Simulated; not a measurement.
# Ga3SbBa, a composed functional with spin-orbit coupling: a self-consistent calculation at fixed positions

Program: an electronic-structure code (development build), plane waves with its own PAW datasets. The cell is a crystal's, with a point defect. It was generated, and needn't be a real material.

## Input

Lengths are in Å, energies in eV and positions fractional. Keys for the starting density, mixing and convergence are left out.

```yaml
crystal:
  lattice:
    - [0.003099, 4.576558, -0.001546]
    - [4.580388, 0.003099, 0.001679]
    - [2.289753, 2.291661, -5.417945]
  atoms:
    - { symbol: Ga, position: [0.782081, 0.227532, 0.496706] }
    - { symbol: Sb, position: [0.23286, 0.73826, 0.519657] }
    - { symbol: Ga, position: [0.38975, 0.37549, 0.244542] }
    - { symbol: Ga, position: [0.679539, 0.608282, 0.797906] }
    - { symbol: Ba, position: [0.978093, 0.986901, 0.990726] }
kpoints:
  mp_grid: { grid: [3, 3, 2], shift: [0, 0, 0] }
magnetization:
  noncollinear: true
  spin_orbit: true
scf:
  occupations: { method: fermi_dirac }
hamiltonian:
  pseudopotentials: { kind: paw_fr }
  xc: { exchange: pbe, correlation: pbe, exx: { coeff: 0.177 } }
basis:
  ecutwfc: 420
```

## Result

The hybrid ran on the mesh above. Its free energy and density were then corrected to a 4×4×4 mesh, by adding the change that a PBE run showed between the two meshes.

- Free energy: -23788.0770 eV per cell, -4757.6154 eV per atom (its zero depends on the PAW datasets)
- Valence electrons: 64
- k-points at the start of the run: 10
- Spin: spinor wavefunctions, with every site's spin moment under 0.01 μB

Electrons near each atom are the smooth valence density's integral over a sphere (radii in Å: Ga 1.40, Sb 1.40, Ba 1.40). The spheres may overlap, only waves up to 11 Å⁻¹ are summed, and the values aren't ionic charges.

| Atom | Electrons |
|---|---|
| Ga 1 | 11.95 |
| Sb 2 | 13.30 |
| Ga 3 | 12.13 |
| Ga 4 | 12.22 |
| Ba 5 | 7.46 |

Long-wave Fourier components of the smooth valence density, as its integral over the cell times exp(-iG·r), in electrons:

| h k l | d, Å | Re | Im |
|---|---|---|---|
| 0 0 1 | 5.418 | -13.1 | 1.22 |
| 0 1 0 | 4.220 | -9.61 | 0.27 |
| 0 1 1 | 4.218 | -13.3 | 1.48 |
| 1 0 1 | 4.217 | -13.9 | 8.20 |
| 1 0 0 | 4.215 | -3.92 | 2.90 |
| 1 1 1 | 3.240 | 2.33 | -4.54 |
| 1 -1 0 | 3.235 | 3.42 | -1.87 |
| 0 1 -1 | 2.837 | 12.9 | 2.16 |
| 1 0 2 | 2.836 | 8.09 | -1.61 |
| 0 1 2 | 2.835 | 14.3 | -1.47 |
| 1 0 -1 | 2.834 | 11.1 | -1.02 |
| 1 1 0 | 2.781 | 18.5 | 1.80 |
| 1 1 2 | 2.780 | 26.0 | -2.68 |
| 1 -1 1 | 2.779 | 24.9 | -5.50 |

This state isn't known to be the ground state.
